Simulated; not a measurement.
# Mg2TlLi, r2SCAN0: a self-consistent calculation at fixed positions

Program: an electronic-structure code (development build), plane waves with its own PAW datasets. The cell is a known structure type with other elements put in, at an estimated volume, with no exact symmetry. It was generated, and needn't be a real material.

## Input

Lengths are in Å, energies in eV and positions fractional. Keys for the starting density, mixing and convergence are left out.

```yaml
crystal:
  lattice:
    - [-0.01298165, 3.37883152, 3.36853101]
    - [3.40144487, 0.0100746, 3.34547477]
    - [3.43297653, 3.38730694, -0.02145707]
  atoms:
    - { symbol: Mg, position: [0.261228, 0.245743, 0.262728] }
    - { symbol: Mg, position: [0.750169, 0.738097, 0.746823] }
    - { symbol: Tl, position: [0.013432, 0.9826, 0.006258] }
    - { symbol: Li, position: [0.514147, 0.497883, 0.507759] }
kpoints:
  mp_grid: { grid: [3, 3, 3], shift: [0, 0, 0] }
magnetization:
  spin_polarized: false
scf:
  occupations: { method: fermi_dirac }
hamiltonian:
  pseudopotentials: { kind: paw }
  xc: r2scan0
basis:
  ecutwfc: 500
```

## Result

The hybrid ran on the mesh above. Its free energy and density were then corrected to a 5×5×5 mesh, by adding the change that an r2SCAN run showed between the two meshes.

- Free energy: -15514.1575 eV per cell, -3878.5394 eV per atom (its zero depends on the PAW datasets)
- Valence electrons: 36
- k-points at the start of the run: 14
- Spin: not polarised

Electrons near each atom are the smooth valence density's integral over a sphere (radii in Å: Mg 1.40, Tl 1.40, Li 1.40). The spheres may overlap, only waves up to 11 Å⁻¹ are summed, and the values aren't ionic charges.

| Atom | Electrons |
|---|---|
| Mg 1 | 8.91 |
| Mg 2 | 8.91 |
| Tl 3 | 11.53 |
| Li 4 | 2.62 |

Long-wave Fourier components of the smooth valence density, as its integral over the cell times exp(-iG·r), in electrons:

| h k l | d, Å | Re | Im |
|---|---|---|---|
| 0 0 1 | 3.937 | 6.01 | -0.22 |
| 1 0 0 | 3.924 | 6.22 | -0.54 |
| 1 1 1 | 3.905 | 8.50 | 0.12 |
| 0 1 0 | 3.889 | 6.32 | 0.92 |
| 0 1 1 | 3.423 | -5.00 | 0.17 |
| 1 0 1 | 3.378 | -5.06 | -0.27 |
| 1 1 0 | 3.368 | -5.10 | -0.18 |
| 1 0 -1 | 2.417 | 19.5 | -0.37 |
| 1 1 2 | 2.411 | 19.3 | -1.12 |
| 1 -1 0 | 2.398 | 19.2 | -2.23 |
| 2 1 1 | 2.385 | 19.1 | -1.48 |
| 1 2 1 | 2.385 | 19.2 | 0.74 |
| 0 1 -1 | 2.384 | 19.2 | 1.86 |
| 0 1 2 | 2.069 | 3.88 | 0.24 |

This state isn't known to be the ground state.
